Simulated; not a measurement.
# Ce2Si2Ni2, PBEsol: a self-consistent calculation at fixed positions

Program: an electronic-structure code (development build), plane waves with its own PAW datasets. The cell is a known structure type with other elements put in, at an estimated volume. It was generated, and needn't be a real material.

## Input

Lengths are in Å, energies in eV and positions fractional. Keys for the starting density, mixing and convergence are left out.

```yaml
crystal:
  lattice:
    - [4.07966988, 0.0, 0.0]
    - [0.0, 4.07966988, 0.0]
    - [0.0, 0.0, 6.8105678]
  atoms:
    - { symbol: Ce, position: [0.25, 0.25, 0.679] }
    - { symbol: Ce, position: [0.75, 0.75, 0.321] }
    - { symbol: Si, position: [0.25, 0.25, 0.175] }
    - { symbol: Si, position: [0.75, 0.75, 0.825] }
    - { symbol: Ni, position: [0.75, 0.25, 0.0] }
    - { symbol: Ni, position: [0.25, 0.75, 0.0] }
kpoints:
  mp_grid: { grid: [5, 5, 3], shift: [0.0, 0.0, 0.0] }
magnetization:
  spin_polarized: false
scf:
  occupations: { method: fermi_dirac }
  lower_state_search: "off"
hamiltonian:
  pseudopotentials: { kind: paw }
  xc: pbesol
basis:
  ecutwfc: 420
```

## Result

- Free energy: -25826.7527 eV per cell, -4304.4588 eV per atom (its zero depends on the PAW datasets)
- Energy extrapolated to zero smearing: -25826.5140 eV per cell
- Valence electrons: 68
- k-points at the start of the run: 12
- Spin: not polarised

Electrons near each atom are the smooth valence density's integral over a sphere (radii in Å: Ce 1.40, Si 1.40, Ni 1.38). The spheres may overlap, only waves up to 11 Å⁻¹ are summed, and the values aren't ionic charges.

| Atom | Electrons |
|---|---|
| Ce 1 | 9.37 |
| Ce 2 | 9.37 |
| Si 3 | 3.56 |
| Si 4 | 3.56 |
| Ni 5 | 17.95 |
| Ni 6 | 17.95 |

Long-wave Fourier components of the smooth valence density, as its integral over the cell times exp(-iG·r), in electrons:

| h k l | d, Å | Re | Im |
|---|---|---|---|
| 0 0 1 | 6.811 | 28.4 | 0.00 |
| 0 1 1 | 3.500 | 7.55 | 0.00 |
| 0 1 -1 | 3.500 | -7.55 | 0.00 |
| 1 0 1 | 3.500 | 7.55 | 0.00 |
| 1 0 -1 | 3.500 | -7.55 | 0.00 |
| 0 0 2 | 3.405 | 19.8 | 0.00 |
| 1 1 0 | 2.885 | 16.4 | 0.00 |
| 1 -1 0 | 2.885 | -16.4 | 0.00 |
| 1 1 1 | 2.656 | 28.0 | 0.00 |
| 1 1 -1 | 2.656 | 28.0 | 0.00 |
| 1 -1 1 | 2.656 | -28.0 | 0.00 |
| 1 -1 -1 | 2.656 | -28.0 | 0.00 |
| 0 1 2 | 2.614 | -6.38 | 0.00 |
| 0 1 -2 | 2.614 | 6.38 | 0.00 |

This state isn't known to be the ground state.
